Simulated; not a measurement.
# C2Cl2O4Pb2, PBE: a self-consistent calculation at fixed positions

Program: an electronic-structure code (development build), plane waves with its own PAW datasets. The cell is strained, with displaced atoms. It was generated, and needn't be a real material.

## Input

Lengths are in Å, energies in eV and positions fractional. Keys for the starting density, mixing and convergence are left out.

```yaml
crystal:
  lattice:
    - [2.967745, 2.755508, 0.138061]
    - [3.051444, -2.840202, -0.015588]
    - [0.676999, -0.257764, -8.66573]
  atoms:
    - { symbol: C, position: [0.634418, 0.343804, 0.506415] }
    - { symbol: C, position: [0.368253, 0.622695, 0.493088] }
    - { symbol: Cl, position: [0.272896, 0.251727, 0.88735] }
    - { symbol: Cl, position: [0.724065, 0.719742, 0.121805] }
    - { symbol: O, position: [0.804423, 0.32892, 0.606833] }
    - { symbol: O, position: [0.659108, 0.213241, 0.392898] }
    - { symbol: O, position: [0.204447, 0.692683, 0.388961] }
    - { symbol: O, position: [0.323466, 0.762784, 0.614579] }
    - { symbol: Pb, position: [0.77979, 0.737281, 0.799666] }
    - { symbol: Pb, position: [0.231596, 0.220204, 0.210952] }
kpoints:
  mp_grid: { grid: [5, 4, 2], shift: [0.5, 0.5, 0.0] }
magnetization:
  spin_polarized: false
scf:
  occupations: { method: fermi_dirac }
  lower_state_search: "off"
hamiltonian:
  pseudopotentials: { kind: paw }
  xc: pbe
basis:
  ecutwfc: 420
```

## Result

- Free energy: -28742.1682 eV per cell, -2874.2168 eV per atom (its zero depends on the PAW datasets)
- Energy extrapolated to zero smearing: -28742.1682 eV per cell
- Valence electrons: 74
- k-points at the start of the run: 20
- Spin: not polarised

Electrons near each atom are the smooth valence density's integral over a sphere (radii in Å: C 1.06, Cl 1.28, O 0.95, Pb 1.40). The spheres may overlap, only waves up to 11 Å⁻¹ are summed, and the values aren't ionic charges.

| Atom | Electrons |
|---|---|
| C 1 | 6.86 |
| C 2 | 6.32 |
| Cl 3 | 6.26 |
| Cl 4 | 6.27 |
| O 5 | 6.25 |
| O 6 | 6.17 |
| O 7 | 6.20 |
| O 8 | 6.00 |
| Pb 9 | 11.83 |
| Pb 10 | 11.85 |

Long-wave Fourier components of the smooth valence density, as its integral over the cell times exp(-iG·r), in electrons:

| h k l | d, Å | Re | Im |
|---|---|---|---|
| 0 0 1 | 8.667 | -8.71 | -0.41 |
| 0 0 2 | 4.334 | -6.13 | 1.00 |
| 0 1 0 | 4.144 | -6.17 | 0.10 |
| 1 0 0 | 4.041 | -4.16 | -0.48 |
| 0 1 1 | 3.862 | -6.78 | -1.89 |
| 1 0 -1 | 3.667 | 16.0 | -0.61 |
| 1 0 1 | 3.659 | -6.86 | 1.40 |
| 0 1 -1 | 3.626 | 16.0 | 3.10 |
| 0 1 2 | 3.124 | -4.45 | -0.07 |
| 1 1 0 | 3.005 | -3.48 | -1.41 |
| 1 0 -2 | 2.960 | -5.03 | 0.90 |
| 1 0 2 | 2.951 | -5.04 | 0.59 |
| 1 1 1 | 2.890 | -19.8 | -1.34 |
| 0 0 3 | 2.889 | -10.1 | 1.26 |

This state isn't known to be the ground state.
